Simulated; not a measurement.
# Si2Ag2NaLa, r2SCAN: a self-consistent calculation at fixed positions

Program: an electronic-structure code (development build), plane waves with its own PAW datasets. The cell is a crystal's, with a point defect. It was generated, and needn't be a real material.

## Input

Lengths are in Å, energies in eV and positions fractional. Keys for the starting density, mixing and convergence are left out.

```yaml
crystal:
  lattice:
    - [2.203002, 3.815839, -0.066295]
    - [-2.104285, 3.758844, -0.011339]
    - [-0.095199, -0.077644, 7.53654]
  atoms:
    - { symbol: Si, position: [0.31428, 0.324209, 0.454584] }
    - { symbol: Si, position: [0.654199, 0.683252, 0.949403] }
    - { symbol: Ag, position: [0.342324, 0.323121, 0.990256] }
    - { symbol: Ag, position: [0.688005, 0.663805, 0.498351] }
    - { symbol: Na, position: [0.006347, 0.002761, 0.254428] }
    - { symbol: La, position: [0.006991, 0.991216, 0.763722] }
kpoints:
  mp_grid: { grid: [5, 5, 3], shift: [0.5, 0.0, 0.5] }
magnetization:
  spin_polarized: false
scf:
  occupations: { method: fermi_dirac }
  lower_state_search: "off"
hamiltonian:
  pseudopotentials: { kind: paw }
  xc: r2scan
basis:
  ecutwfc: 500
```

## Result

- Free energy: -24239.5846 eV per cell, -4039.9308 eV per atom (its zero depends on the PAW datasets)
- Energy extrapolated to zero smearing: -24239.5046 eV per cell
- Valence electrons: 66
- k-points at the start of the run: 38
- Spin: not polarised

Electrons near each atom are the smooth valence density's integral over a sphere (radii in Å: Si 1.40, Ag 1.40, Na 1.40, La 1.40). The spheres may overlap, only waves up to 11 Å⁻¹ are summed, and the values aren't ionic charges.

| Atom | Electrons |
|---|---|
| Si 1 | 3.28 |
| Si 2 | 3.51 |
| Ag 3 | 18.35 |
| Ag 4 | 18.29 |
| Na 5 | 8.37 |
| La 6 | 8.34 |

Long-wave Fourier components of the smooth valence density, as its integral over the cell times exp(-iG·r), in electrons:

| h k l | d, Å | Re | Im |
|---|---|---|---|
| 0 0 1 | 7.534 | 0.52 | 1.71 |
| 1 1 0 | 3.786 | -5.37 | 0.32 |
| 1 0 0 | 3.785 | -2.42 | 0.61 |
| 0 0 2 | 3.767 | 19.1 | 5.58 |
| 0 1 0 | 3.702 | -2.64 | -0.31 |
| 1 0 -1 | 3.426 | -2.31 | -19.1 |
| 1 1 -1 | 3.410 | 2.21 | 23.0 |
| 1 1 1 | 3.356 | 1.07 | 17.9 |
| 1 0 1 | 3.339 | -2.31 | -24.3 |
| 0 1 1 | 3.338 | 0.96 | -23.8 |
| 0 1 -1 | 3.307 | 1.53 | -18.6 |
| 1 0 -2 | 2.714 | -21.9 | 1.79 |
| 1 1 -2 | 2.697 | -22.1 | 1.39 |
| 0 1 2 | 2.656 | -19.8 | -0.67 |

This state isn't known to be the ground state.
